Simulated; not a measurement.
# I2Cd4Sb6, LDA: a self-consistent calculation at fixed positions

Program: an electronic-structure code (development build), plane waves with its own PAW datasets. The cell is disordered. It was generated, and needn't be a real material.

## Input

Lengths are in Å, energies in eV and positions fractional. Keys for the starting density, mixing and convergence are left out.

```yaml
crystal:
  lattice:
    - [6.954071, -0.171494, 1.075605]
    - [-0.409542, 6.879191, -1.475792]
    - [1.191386, 1.750436, 8.088609]
  atoms:
    - { symbol: I, position: [0.85834, 0.675507, 0.028135] }
    - { symbol: I, position: [0.643675, 0.842602, 0.382468] }
    - { symbol: Cd, position: [0.207735, 0.928864, 0.611937] }
    - { symbol: Cd, position: [0.717094, 0.094926, 0.048295] }
    - { symbol: Cd, position: [0.909106, 0.252212, 0.667694] }
    - { symbol: Cd, position: [0.320026, 0.835271, 0.00018] }
    - { symbol: Sb, position: [0.762658, 0.664881, 0.679523] }
    - { symbol: Sb, position: [0.297938, 0.189844, 0.284451] }
    - { symbol: Sb, position: [0.698457, 0.39265, 0.352863] }
    - { symbol: Sb, position: [0.135299, 0.349041, 0.009686] }
    - { symbol: Sb, position: [0.130018, 0.597661, 0.353365] }
    - { symbol: Sb, position: [0.329779, 0.513576, 0.643456] }
kpoints:
  mp_grid: { grid: [3, 3, 3], shift: [0.5, 0.5, 0.0] }
magnetization:
  spin_polarized: false
scf:
  occupations: { method: fermi_dirac, width: 0.0132 }
  lower_state_search: "off"
hamiltonian:
  pseudopotentials: { kind: paw }
  xc: lda
basis:
  ecutwfc: 420
```

## Result

- Free energy: -85193.6021 eV per cell, -7099.4668 eV per atom (its zero depends on the PAW datasets)
- Energy extrapolated to zero smearing: -85193.6005 eV per cell
- Valence electrons: 204
- k-points at the start of the run: 14
- Spin: not polarised

Electrons near each atom are the smooth valence density's integral over a sphere (radii in Å: I 1.40, Cd 1.40, Sb 1.40). The spheres may overlap, only waves up to 11 Å⁻¹ are summed, and the values aren't ionic charges.

| Atom | Electrons |
|---|---|
| I 1 | 15.06 |
| I 2 | 15.07 |
| Cd 3 | 18.61 |
| Cd 4 | 18.61 |
| Cd 5 | 18.59 |
| Cd 6 | 18.57 |
| Sb 7 | 12.90 |
| Sb 8 | 12.94 |
| Sb 9 | 12.91 |
| Sb 10 | 12.93 |
| Sb 11 | 12.96 |
| Sb 12 | 12.95 |

Long-wave Fourier components of the smooth valence density, as its integral over the cell times exp(-iG·r), in electrons:

| h k l | d, Å | Re | Im |
|---|---|---|---|
| 0 0 1 | 8.015 | -3.27 | -3.39 |
| 0 1 0 | 7.000 | -1.79 | 10.0 |
| 1 0 0 | 6.704 | 13.1 | -0.95 |
| 1 0 1 | 6.061 | 8.13 | 21.7 |
| 0 1 1 | 5.344 | 7.56 | -2.31 |
| 0 1 -1 | 5.204 | 17.8 | 1.83 |
| 1 -1 0 | 5.150 | -21.0 | 7.64 |
| 1 -1 1 | 4.787 | -23.3 | 13.5 |
| 1 1 0 | 4.583 | -9.89 | -15.6 |
| 1 0 -1 | 4.545 | -1.84 | -11.7 |
| 1 1 1 | 4.401 | 11.1 | 37.6 |
| 0 0 2 | 4.008 | 21.7 | -24.8 |
| 1 -1 -1 | 3.987 | -8.47 | 2.80 |
| 1 0 2 | 3.974 | -4.34 | -20.3 |

This state isn't known to be the ground state.
